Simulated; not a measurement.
# H6Er2N6, PBE: a self-consistent calculation at fixed positions

Program: an electronic-structure code (development build), plane waves with its own PAW datasets. The cell is a known structure type with other elements put in, then strained and with its atoms displaced. It was generated, and needn't be a real material.

## Input

Lengths are in Å, energies in eV and positions fractional. Keys for the starting density, mixing and convergence are left out.

```yaml
crystal:
  lattice:
    - [6.23442, 0.033513, -0.012624]
    - [-3.088187, 5.392122, 0.013936]
    - [-0.007132, 0.004974, 3.459974]
  atoms:
    - { symbol: H, position: [0.234164, 0.14412, 0.254516] }
    - { symbol: H, position: [0.088879, 0.228376, 0.750024] }
    - { symbol: H, position: [0.858524, 0.088626, 0.24692] }
    - { symbol: H, position: [0.768448, 0.861702, 0.744691] }
    - { symbol: H, position: [0.912608, 0.769231, 0.24771] }
    - { symbol: H, position: [0.139919, 0.909609, 0.746739] }
    - { symbol: Er, position: [0.335648, 0.667427, 0.251245] }
    - { symbol: Er, position: [0.667359, 0.333874, 0.753185] }
    - { symbol: "N", position: [0.392549, 0.308943, 0.259412] }
    - { symbol: "N", position: [0.086691, 0.392787, 0.746693] }
    - { symbol: "N", position: [0.689986, 0.084797, 0.245481] }
    - { symbol: "N", position: [0.601406, 0.686722, 0.752503] }
    - { symbol: "N", position: [0.910648, 0.602011, 0.256311] }
    - { symbol: "N", position: [0.311243, 0.916365, 0.748061] }
kpoints:
  mp_grid: { grid: [4, 4, 5], shift: [0.5, 0.5, 0.5] }
magnetization:
  spin_polarized: false
scf:
  occupations: { method: fermi_dirac }
  lower_state_search: "off"
hamiltonian:
  pseudopotentials: { kind: paw }
  xc: pbe
basis:
  ecutwfc: 420
```

## Result

- Free energy: -26568.6300 eV per cell, -1897.7593 eV per atom (its zero depends on the PAW datasets)
- Energy extrapolated to zero smearing: -26568.1792 eV per cell
- Valence electrons: 80
- k-points at the start of the run: 40
- Spin: not polarised

Electrons near each atom are the smooth valence density's integral over a sphere (radii in Å: H 0.66, Er 1.40, N 1.02). The spheres may overlap, only waves up to 11 Å⁻¹ are summed, and the values aren't ionic charges.

| Atom | Electrons |
|---|---|
| H 1 | 0.98 |
| H 2 | 0.96 |
| H 3 | 0.94 |
| H 4 | 0.88 |
| H 5 | 0.95 |
| H 6 | 0.92 |
| Er 7 | 20.14 |
| Er 8 | 20.14 |
| N 9 | 4.87 |
| N 10 | 4.84 |
| N 11 | 4.85 |
| N 12 | 4.82 |
| N 13 | 4.85 |
| N 14 | 4.83 |

Long-wave Fourier components of the smooth valence density, as its integral over the cell times exp(-iG·r), in electrons:

| h k l | d, Å | Re | Im |
|---|---|---|---|
| 1 0 0 | 5.427 | -19.3 | 0.12 |
| 0 1 0 | 5.409 | -19.0 | -0.13 |
| 1 -1 0 | 5.376 | -18.7 | 0.17 |
| 0 0 1 | 3.460 | -0.17 | 0.00 |
| 1 1 0 | 3.136 | 21.6 | -0.61 |
| 2 -1 0 | 3.117 | 21.8 | -0.63 |
| 1 -2 0 | 3.107 | 21.4 | 0.04 |
| 1 0 -1 | 2.920 | 18.4 | 0.43 |
| 0 1 1 | 2.918 | 18.9 | -0.30 |
| 1 -1 -1 | 2.916 | -19.0 | 0.04 |
| 1 0 1 | 2.915 | -18.7 | 0.78 |
| 0 1 -1 | 2.911 | -18.6 | -0.14 |
| 1 -1 1 | 2.903 | 18.5 | -0.16 |
| 2 0 0 | 2.713 | -14.2 | 0.41 |

This state isn't known to be the ground state.
